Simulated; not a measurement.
# Mg12Pd4, PBE: a self-consistent calculation at fixed positions

Program: an electronic-structure code (development build), plane waves with its own PAW datasets. The cell is a slab in vacuum. It was generated, and needn't be a real material.

## Input

Lengths are in Å, energies in eV and positions fractional. Keys for the starting density, mixing and convergence are left out.

```yaml
crystal:
  lattice:
    - [8.416711, 0.0, 0.0]
    - [-0.017142, 4.429593, 0.0]
    - [0.0, 0.0, 15.334193]
  atoms:
    - { symbol: Mg, position: [0.56717, 0.715265, 0.043354] }
    - { symbol: Mg, position: [0.611818, 0.188431, 0.304216] }
    - { symbol: Mg, position: [0.059798, 0.702826, 0.231051] }
    - { symbol: Mg, position: [0.074589, 0.205834, 0.473668] }
    - { symbol: Mg, position: [0.909631, 0.764114, 0.04958] }
    - { symbol: Mg, position: [0.934126, 0.290064, 0.314856] }
    - { symbol: Mg, position: [0.422401, 0.796321, 0.196977] }
    - { symbol: Mg, position: [0.418873, 0.271533, 0.490269] }
    - { symbol: Mg, position: [0.247726, 0.234113, 0.144921] }
    - { symbol: Mg, position: [0.262731, 0.716238, 0.406127] }
    - { symbol: Mg, position: [0.753457, 0.20462, 0.135874] }
    - { symbol: Mg, position: [0.742678, 0.760266, 0.387648] }
    - { symbol: Pd, position: [0.244935, 0.764513, 0.040656] }
    - { symbol: Pd, position: [0.293945, 0.263145, 0.299068] }
    - { symbol: Pd, position: [0.75971, 0.71845, 0.2295] }
    - { symbol: Pd, position: [0.775623, 0.250775, 0.462783] }
kpoints:
  mp_grid: { grid: [2, 4, 1], shift: [0.0, 0.0, 0.0] }
magnetization:
  spin_polarized: false
scf:
  occupations: { method: fermi_dirac }
  lower_state_search: "off"
hamiltonian:
  pseudopotentials: { kind: paw }
  xc: pbe
basis:
  ecutwfc: 420
```

## Result

- Free energy: -50975.4303 eV per cell, -3185.9644 eV per atom (its zero depends on the PAW datasets)
- Energy extrapolated to zero smearing: -50975.2952 eV per cell
- Valence electrons: 192
- k-points at the start of the run: 6
- Spin: not polarised

Electrons near each atom are the smooth valence density's integral over a sphere (radii in Å: Mg 1.40, Pd 1.40). The spheres may overlap, only waves up to 11 Å⁻¹ are summed, and the values aren't ionic charges.

| Atom | Electrons |
|---|---|
| Mg 1 | 8.88 |
| Mg 2 | 9.15 |
| Mg 3 | 9.08 |
| Mg 4 | 8.96 |
| Mg 5 | 8.86 |
| Mg 6 | 9.16 |
| Mg 7 | 9.05 |
| Mg 8 | 8.81 |
| Mg 9 | 9.16 |
| Mg 10 | 8.99 |
| Mg 11 | 9.06 |
| Mg 12 | 9.29 |
| Pd 13 | 17.17 |
| Pd 14 | 17.34 |
| Pd 15 | 17.48 |
| Pd 16 | 17.35 |

Long-wave Fourier components of the smooth valence density, as its integral over the cell times exp(-iG·r), in electrons:

| h k l | d, Å | Re | Im |
|---|---|---|---|
| 0 0 1 | 15.334 | -9.81 | -115 |
| 1 0 0 | 8.417 | 0.25 | 2.49 |
| 0 0 2 | 7.667 | 4.53 | 3.00 |
| 1 0 1 | 7.378 | 1.62 | -12.5 |
| 1 0 -1 | 7.378 | -7.39 | -12.7 |
| 1 0 2 | 5.668 | -3.60 | -2.54 |
| 1 0 -2 | 5.668 | 7.10 | -8.04 |
| 0 0 3 | 5.111 | -2.88 | -19.8 |
| 0 1 0 | 4.430 | 0.24 | 0.16 |
| 1 0 3 | 4.369 | -1.99 | -13.2 |
| 1 0 -3 | 4.369 | 0.38 | -8.48 |
| 0 1 1 | 4.256 | 4.12 | 52.0 |
| 0 1 -1 | 4.256 | 1.02 | 50.1 |
| 2 0 0 | 4.208 | -51.8 | 14.5 |

This state isn't known to be the ground state.
